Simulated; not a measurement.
# Pd4Y2Sn2, RPBE: a self-consistent calculation at fixed positions

Program: an electronic-structure code (development build), plane waves with its own PAW datasets. The cell is a crystal's, with a point defect. It was generated, and needn't be a real material.

## Input

Lengths are in Å, energies in eV and positions fractional. Keys for the starting density, mixing and convergence are left out.

```yaml
crystal:
  lattice:
    - [-3.430273, -0.158002, 3.396659]
    - [3.538718, 0.018247, 3.505103]
    - [0.17625, 6.78178, -0.139755]
  atoms:
    - { symbol: Pd, position: [0.997991, 0.014885, 0.489724] }
    - { symbol: "Y", position: [0.49369, 0.497464, 0.004267] }
    - { symbol: Pd, position: [0.998738, 0.52287, 0.253164] }
    - { symbol: Pd, position: [0.50357, 0.99795, 0.748899] }
    - { symbol: Pd, position: [0.001675, 0.493505, 0.757875] }
    - { symbol: "Y", position: [0.507709, 0.005868, 0.239312] }
    - { symbol: Sn, position: [0.990158, 0.997336, 0.003748] }
    - { symbol: Sn, position: [0.512027, 0.486204, 0.479809] }
kpoints:
  mp_grid: { grid: [4, 4, 3], shift: [0.5, 0.0, 0.0] }
magnetization:
  spin_polarized: false
scf:
  occupations: { method: fermi_dirac }
  lower_state_search: "off"
hamiltonian:
  pseudopotentials: { kind: paw }
  xc: rpbe
basis:
  ecutwfc: 420
```

## Result

- Free energy: -47702.2484 eV per cell, -5962.7810 eV per atom (its zero depends on the PAW datasets)
- Energy extrapolated to zero smearing: -47702.1893 eV per cell
- Valence electrons: 122
- k-points at the start of the run: 24
- Spin: not polarised

Electrons near each atom are the smooth valence density's integral over a sphere (radii in Å: Pd 1.40, Y 1.40, Sn 1.40). The spheres may overlap, only waves up to 11 Å⁻¹ are summed, and the values aren't ionic charges.

| Atom | Electrons |
|---|---|
| Pd 1 | 17.12 |
| Y 2 | 9.01 |
| Pd 3 | 17.24 |
| Pd 4 | 17.16 |
| Pd 5 | 17.15 |
| Y 6 | 9.15 |
| Sn 7 | 12.32 |
| Sn 8 | 12.26 |

Long-wave Fourier components of the smooth valence density, as the integral over the cell of the density times exp(-iG·r), in electrons:

| h k l | d, Å | Re | Im |
|---|---|---|---|
| 0 0 1 | 6.771 | -6.13 | 4.06 |
| 0 1 0 | 4.981 | 0.24 | -0.87 |
| 1 0 0 | 4.819 | 14.4 | 2.08 |
| 1 0 -1 | 4.054 | -1.29 | 6.20 |
| 0 1 1 | 4.025 | 1.01 | 9.38 |
| 0 1 -1 | 3.999 | -2.87 | -5.10 |
| 1 0 1 | 3.810 | -0.45 | -7.28 |
| 1 -1 0 | 3.480 | -7.66 | -0.30 |
| 1 1 0 | 3.447 | -7.54 | 2.12 |
| 0 0 2 | 3.385 | -7.84 | 4.04 |
| 1 -1 -1 | 3.163 | -4.14 | 9.63 |
| 1 1 -1 | 3.126 | -9.51 | 10.7 |
| 1 -1 1 | 3.031 | -9.75 | -8.14 |
| 1 1 1 | 3.021 | -4.84 | -7.03 |

This state isn't known to be the ground state.
